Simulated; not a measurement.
# Nd2S4K2, PBE: a self-consistent calculation at fixed positions

Program: an electronic-structure code (development build), plane waves with its own PAW datasets. The cell is disordered. It was generated, and needn't be a real material.

## Input

Lengths are in Å, energies in eV and positions fractional. Keys for the starting density, mixing and convergence are left out.

```yaml
crystal:
  lattice:
    - [5.292683, 0.387535, 0.222009]
    - [-0.990615, 6.214155, 1.088859]
    - [-0.529127, -1.4509, 6.346309]
  atoms:
    - { symbol: Nd, position: [0.685493, 0.276305, 0.993371] }
    - { symbol: Nd, position: [0.323559, 0.864912, 0.710724] }
    - { symbol: S, position: [0.999811, 0.066361, 0.297466] }
    - { symbol: S, position: [0.496974, 0.008861, 0.31656] }
    - { symbol: S, position: [0.741124, 0.797504, 0.111098] }
    - { symbol: S, position: [0.835563, 0.045264, 0.626223] }
    - { symbol: K, position: [0.227476, 0.603491, 0.170389] }
    - { symbol: K, position: [0.743373, 0.511518, 0.515767] }
kpoints:
  mp_grid: { grid: [4, 3, 3], shift: [0.0, 0.0, 0.5] }
magnetization:
  spin_polarized: false
scf:
  occupations: { method: fermi_dirac }
  lower_state_search: "off"
hamiltonian:
  pseudopotentials: { kind: paw }
  xc: pbe
basis:
  ecutwfc: 420
```

## Result

- Free energy: -21343.9485 eV per cell, -2667.9936 eV per atom (its zero depends on the PAW datasets)
- Energy extrapolated to zero smearing: -21343.2243 eV per cell
- Valence electrons: 70
- k-points at the start of the run: 19
- Spin: not polarised

Electrons near each atom are the smooth valence density's integral over a sphere (radii in Å: Nd 1.40, S 1.32, K 1.40). The spheres may overlap, only waves up to 11 Å⁻¹ are summed, and the values aren't ionic charges.

| Atom | Electrons |
|---|---|
| Nd 1 | 11.54 |
| Nd 2 | 11.51 |
| S 3 | 5.26 |
| S 4 | 5.31 |
| S 5 | 5.32 |
| S 6 | 5.34 |
| K 7 | 7.94 |
| K 8 | 7.87 |

Long-wave Fourier components of the smooth valence density, as its integral over the cell times exp(-iG·r), in electrons:

| h k l | d, Å | Re | Im |
|---|---|---|---|
| 0 0 1 | 6.515 | 1.60 | -3.35 |
| 0 1 0 | 6.362 | 8.08 | 3.49 |
| 1 0 0 | 5.287 | -6.02 | 8.83 |
| 0 1 -1 | 4.651 | -2.42 | -9.95 |
| 0 1 1 | 4.458 | -5.16 | -0.38 |
| 1 -1 0 | 4.233 | -15.9 | -2.47 |
| 1 0 -1 | 4.230 | -4.41 | 5.25 |
| 1 0 1 | 3.991 | -1.68 | -1.74 |
| 1 1 0 | 3.917 | 13.0 | -4.67 |
| 1 -1 -1 | 3.582 | -10.6 | 7.42 |
| 1 -1 1 | 3.519 | 0.52 | -2.92 |
| 1 1 -1 | 3.466 | -4.65 | 6.39 |
| 1 1 1 | 3.258 | 13.3 | 14.5 |
| 0 0 2 | 3.258 | -0.89 | -10.6 |

This state isn't known to be the ground state.
